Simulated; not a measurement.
# YEu2Si2, PBE: a self-consistent calculation at fixed positions

Program: an electronic-structure code (development build), plane waves with its own PAW datasets. The cell is a known structure type with other elements put in, at an estimated volume. It was generated, and needn't be a real material.

## Input

Lengths are in Å, energies in eV and positions fractional. Keys for the starting density, mixing and convergence are left out.

```yaml
crystal:
  lattice:
    - [0.0, 4.556926, 0.0]
    - [4.556926, 0.0, 0.0]
    - [2.278463, 2.278463, -5.572389]
  atoms:
    - { symbol: "Y", position: [0.0, 0.0, 0.0] }
    - { symbol: Eu, position: [0.75, 0.25, 0.5] }
    - { symbol: Eu, position: [0.25, 0.75, 0.5] }
    - { symbol: Si, position: [0.375, 0.375, 0.25] }
    - { symbol: Si, position: [0.625, 0.625, 0.75] }
kpoints:
  mp_grid: { grid: [4, 4, 3], shift: [0.5, 0.5, 0.5] }
magnetization:
  spin_polarized: false
scf:
  occupations: { method: fermi_dirac, width: 0.0231 }
  lower_state_search: "off"
hamiltonian:
  pseudopotentials: { kind: paw }
  xc: pbe
basis:
  ecutwfc: 420
```

## Result

- Free energy: -22639.8850 eV per cell, -4527.9770 eV per atom (its zero depends on the PAW datasets)
- Energy extrapolated to zero smearing: -22639.8347 eV per cell
- Valence electrons: 53
- k-points at the start of the run: 16
- Spin: not polarised

Electrons near each atom are the smooth valence density's integral over a sphere (radii in Å: Y 1.40, Eu 1.40, Si 1.40). The spheres may overlap, only waves up to 11 Å⁻¹ are summed, and the values aren't ionic charges.

| Atom | Electrons |
|---|---|
| Y 1 | 8.74 |
| Eu 2 | 15.14 |
| Eu 3 | 15.14 |
| Si 4 | 3.48 |
| Si 5 | 3.48 |

Long-wave Fourier components of the smooth valence density, as its integral over the cell times exp(-iG·r), in electrons:

| h k l | d, Å | Re | Im |
|---|---|---|---|
| 0 0 1 | 5.572 | -19.7 | 0.00 |
| 0 1 0 | 4.218 | 4.08 | 0.00 |
| 0 1 1 | 4.218 | 4.08 | 0.00 |
| 1 0 0 | 4.218 | 4.08 | 0.00 |
| 1 0 1 | 4.218 | 4.08 | 0.00 |
| 1 1 1 | 3.222 | -12.1 | 0.00 |
| 1 -1 0 | 3.222 | -12.1 | 0.00 |
| 0 1 2 | 2.879 | 6.39 | 0.00 |
| 0 1 -1 | 2.879 | 6.39 | 0.00 |
| 1 0 2 | 2.879 | 6.39 | 0.00 |
| 1 0 -1 | 2.879 | 6.39 | 0.00 |
| 1 1 0 | 2.789 | 22.5 | 0.00 |
| 1 1 2 | 2.789 | 22.5 | 0.00 |
| 1 -1 1 | 2.789 | 22.5 | 0.00 |

This state isn't known to be the ground state.
